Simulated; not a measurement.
# F8Sn4, PBE: a self-consistent calculation at fixed positions

Program: an electronic-structure code (development build), plane waves with its own PAW datasets. The cell is strained, with displaced atoms. It was generated, and needn't be a real material.

## Input

Lengths are in Å, energies in eV and positions fractional. Keys for the starting density, mixing and convergence are left out.

```yaml
crystal:
  lattice:
    - [5.005405, -0.013455, -1.8e-05]
    - [-0.01386, 5.32823, -0.078474]
    - [-3.1e-05, -0.129451, 8.532519]
  atoms:
    - { symbol: F, position: [0.558027, 0.152969, 0.017587] }
    - { symbol: F, position: [0.965958, 0.838173, 0.466642] }
    - { symbol: F, position: [0.040228, 0.378079, 0.991897] }
    - { symbol: F, position: [0.429933, 0.710339, 0.501969] }
    - { symbol: Sn, position: [0.281384, 0.037512, 0.118763] }
    - { symbol: Sn, position: [0.229347, 0.014819, 0.650779] }
    - { symbol: Sn, position: [0.766463, 0.468552, 0.881125] }
    - { symbol: Sn, position: [0.729017, 0.509518, 0.37427] }
    - { symbol: F, position: [0.367709, 0.199209, 0.385972] }
    - { symbol: F, position: [0.104402, 0.813737, 0.895834] }
    - { symbol: F, position: [0.876788, 0.310824, 0.637337] }
    - { symbol: F, position: [0.599042, 0.672367, 0.116583] }
kpoints:
  mp_grid: { grid: [4, 4, 2], shift: [0.5, 0.0, 0.5] }
magnetization:
  spin_polarized: false
scf:
  occupations: { method: fermi_dirac }
  lower_state_search: "off"
hamiltonian:
  pseudopotentials: { kind: paw }
  xc: pbe
basis:
  ecutwfc: 420
```

## Result

- Free energy: -30565.2344 eV per cell, -2547.1029 eV per atom (its zero depends on the PAW datasets)
- Energy extrapolated to zero smearing: -30565.2344 eV per cell
- Valence electrons: 112
- k-points at the start of the run: 16
- Spin: not polarised

Electrons near each atom are the smooth valence density's integral over a sphere (radii in Å: F 0.96, Sn 1.40). The spheres may overlap, only waves up to 11 Å⁻¹ are summed, and the values aren't ionic charges.

| Atom | Electrons |
|---|---|
| F 1 | 6.87 |
| F 2 | 6.68 |
| F 3 | 6.86 |
| F 4 | 6.70 |
| Sn 5 | 12.59 |
| Sn 6 | 11.91 |
| Sn 7 | 12.68 |
| Sn 8 | 11.97 |
| F 9 | 6.65 |
| F 10 | 6.67 |
| F 11 | 6.67 |
| F 12 | 6.66 |

Long-wave Fourier components of the smooth valence density, as its integral over the cell times exp(-iG·r), in electrons:

| h k l | d, Å | Re | Im |
|---|---|---|---|
| 0 0 1 | 8.530 | 3.22 | -0.21 |
| 0 1 0 | 5.326 | -0.19 | -3.57 |
| 1 0 0 | 5.005 | -0.23 | -1.00 |
| 0 1 -1 | 4.580 | -4.05 | -7.69 |
| 0 1 1 | 4.458 | 0.66 | -5.85 |
| 1 0 -1 | 4.317 | -0.84 | -14.8 |
| 1 0 1 | 4.317 | 0.50 | 17.3 |
| 0 0 2 | 4.265 | 24.5 | 2.15 |
| 1 -1 0 | 3.657 | -2.13 | -39.1 |
| 1 1 0 | 3.638 | -1.46 | -38.5 |
| 1 -1 1 | 3.386 | -11.3 | -14.1 |
| 0 1 -2 | 3.379 | 2.66 | 29.1 |
| 1 1 -1 | 3.371 | -12.0 | -10.6 |
| 1 -1 -1 | 3.337 | -9.38 | 10.4 |

This state isn't known to be the ground state.
